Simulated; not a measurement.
# Pd2Te2, PBE with spin-orbit coupling: a self-consistent calculation at fixed positions

Program: an electronic-structure code (development build), plane waves with its own PAW datasets. The cell is a known structure type with other elements put in, at an estimated volume. It was generated, and needn't be a real material.

## Input

Lengths are in Å, energies in eV and positions fractional. Keys for the starting density, mixing and convergence are left out.

```yaml
crystal:
  lattice:
    - [3.05350636, 3.05350636, 6.10701273]
    - [6.10701273, 3.05350636, 3.05350636]
    - [3.05350636, 6.10701273, 3.05350636]
  atoms:
    - { symbol: Pd, position: [0.0, 0.0, 0.0], spin: 1, spin_axis: [0.40825, 0.8165, 0.40825] }
    - { symbol: Pd, position: [0.5, 0.5, 0.5], spin: 1, spin_axis: [0.40825, 0.8165, 0.40825] }
    - { symbol: Te, position: [0.125, 0.125, 0.125] }
    - { symbol: Te, position: [0.625, 0.625, 0.625] }
kpoints:
  mp_grid: { grid: [5, 5, 5], shift: [0.5, 0.5, 0.5] }
magnetization:
  noncollinear: true
  spin_orbit: true
scf:
  occupations: { method: fermi_dirac }
hamiltonian:
  pseudopotentials: { kind: paw_fr }
  xc: pbe
basis:
  ecutwfc: 420
```

## Result

- Free energy: -27915.7882 eV per cell, -6978.9470 eV per atom (its zero depends on the PAW datasets)
- Energy extrapolated to zero smearing: -27915.7242 eV per cell
- Valence electrons: 68
- k-points at the start of the run: 65
- Spin: spinor wavefunctions, with every site's spin moment under 0.01 μB

Electrons near each atom are the smooth valence density's integral over a sphere (radii in Å: Pd 1.40, Te 1.40). The spheres may overlap, only waves up to 11 Å⁻¹ are summed, and the values aren't ionic charges.

| Atom | Electrons |
|---|---|
| Pd 1 | 17.29 |
| Pd 2 | 17.29 |
| Te 3 | 14.11 |
| Te 4 | 14.11 |

Long-wave Fourier components of the smooth valence density, as its integral over the cell times exp(-iG·r), in electrons:

| h k l | d, Å | Re | Im |
|---|---|---|---|
| 0 1 1 | 3.526 | 26.0 | -21.1 |
| 1 0 1 | 3.526 | 26.0 | -21.1 |
| 1 1 0 | 3.526 | 26.0 | -21.1 |
| 2 2 2 | 3.526 | 26.0 | 21.1 |
| 1 1 2 | 3.054 | 4.59 | 0.00 |
| 2 1 1 | 3.054 | 4.59 | 0.00 |
| 1 2 1 | 3.054 | 4.59 | 0.00 |
| 0 1 -1 | 2.159 | 29.7 | 0.00 |
| 1 0 -1 | 2.159 | 29.7 | 0.00 |
| 1 -1 0 | 2.159 | 29.7 | 0.00 |
| 2 3 3 | 2.159 | 29.7 | 0.00 |
| 3 2 3 | 2.159 | 29.7 | 0.00 |
| 3 3 2 | 2.159 | 29.7 | 0.00 |
| 0 0 2 | 1.841 | 12.9 | -10.6 |

This state isn't known to be the ground state.
